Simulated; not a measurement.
# Ag5Sr, HSE06: a self-consistent calculation at fixed positions

Program: an electronic-structure code (development build), plane waves with its own PAW datasets. The cell is a known structure type with other elements put in, at an estimated volume. It was generated, and needn't be a real material.

## Input

Lengths are in Å, energies in eV and positions fractional. Keys for the starting density, mixing and convergence are left out.

```yaml
crystal:
  lattice:
    - [5.747304, 0.0, 0.0]
    - [-2.873652, 4.977312, 0.0]
    - [0.0, 0.0, 4.433104]
  atoms:
    - { symbol: Ag, position: [0.3333, 0.6667, 0.0] }
    - { symbol: Ag, position: [0.6666, 0.3333, 0.0] }
    - { symbol: Sr, position: [0.0, 0.0, 0.0] }
    - { symbol: Ag, position: [0.5, 0.0, 0.5] }
    - { symbol: Ag, position: [0.5, 0.5, 0.5] }
    - { symbol: Ag, position: [0.0, 0.5, 0.5] }
kpoints:
  mp_grid: { grid: [2, 2, 3], shift: [0, 0, 0] }
magnetization:
  spin_polarized: false
scf:
  occupations: { method: fermi_dirac, width: 0.0348 }
hamiltonian:
  pseudopotentials: { kind: paw }
  xc: hse06
basis:
  ecutwfc: 420
```

## Result

The hybrid ran on the mesh above. Its free energy and density were then corrected to a 4×4×4 mesh, by adding the change that a PBE run showed between the two meshes.

- Free energy: -41516.5159 eV per cell, -6919.4193 eV per atom (its zero depends on the PAW datasets)
- Valence electrons: 105
- k-points at the start of the run: 6
- Spin: not polarised

Electrons near each atom are the smooth valence density's integral over a sphere (radii in Å: Ag 1.40, Sr 1.40). The spheres may overlap, only waves up to 11 Å⁻¹ are summed, and the values aren't ionic charges.

| Atom | Electrons |
|---|---|
| Ag 1 | 18.19 |
| Ag 2 | 18.19 |
| Sr 3 | 7.97 |
| Ag 4 | 18.16 |
| Ag 5 | 18.17 |
| Ag 6 | 18.17 |

Long-wave Fourier components of the smooth valence density, as its integral over the cell times exp(-iG·r), in electrons:

| h k l | d, Å | Re | Im |
|---|---|---|---|
| 0 1 0 | 4.977 | -25.4 | 0.00 |
| 1 0 0 | 4.977 | -25.4 | -0.01 |
| 1 -1 0 | 4.977 | -25.4 | -0.01 |
| 0 0 1 | 4.433 | -9.00 | 0.00 |
| 0 1 1 | 3.310 | 5.16 | 0.00 |
| 0 1 -1 | 3.310 | 5.16 | 0.00 |
| 1 0 1 | 3.310 | 5.15 | 0.00 |
| 1 0 -1 | 3.310 | 5.15 | 0.00 |
| 1 -1 1 | 3.310 | 5.15 | 0.00 |
| 1 -1 -1 | 3.310 | 5.15 | 0.00 |
| 1 1 0 | 2.874 | 16.6 | 0.01 |
| 1 -2 0 | 2.874 | 16.6 | 0.01 |
| 2 -1 0 | 2.874 | 16.6 | 0.02 |
| 0 2 0 | 2.489 | 25.1 | 0.00 |

This state isn't known to be the ground state.
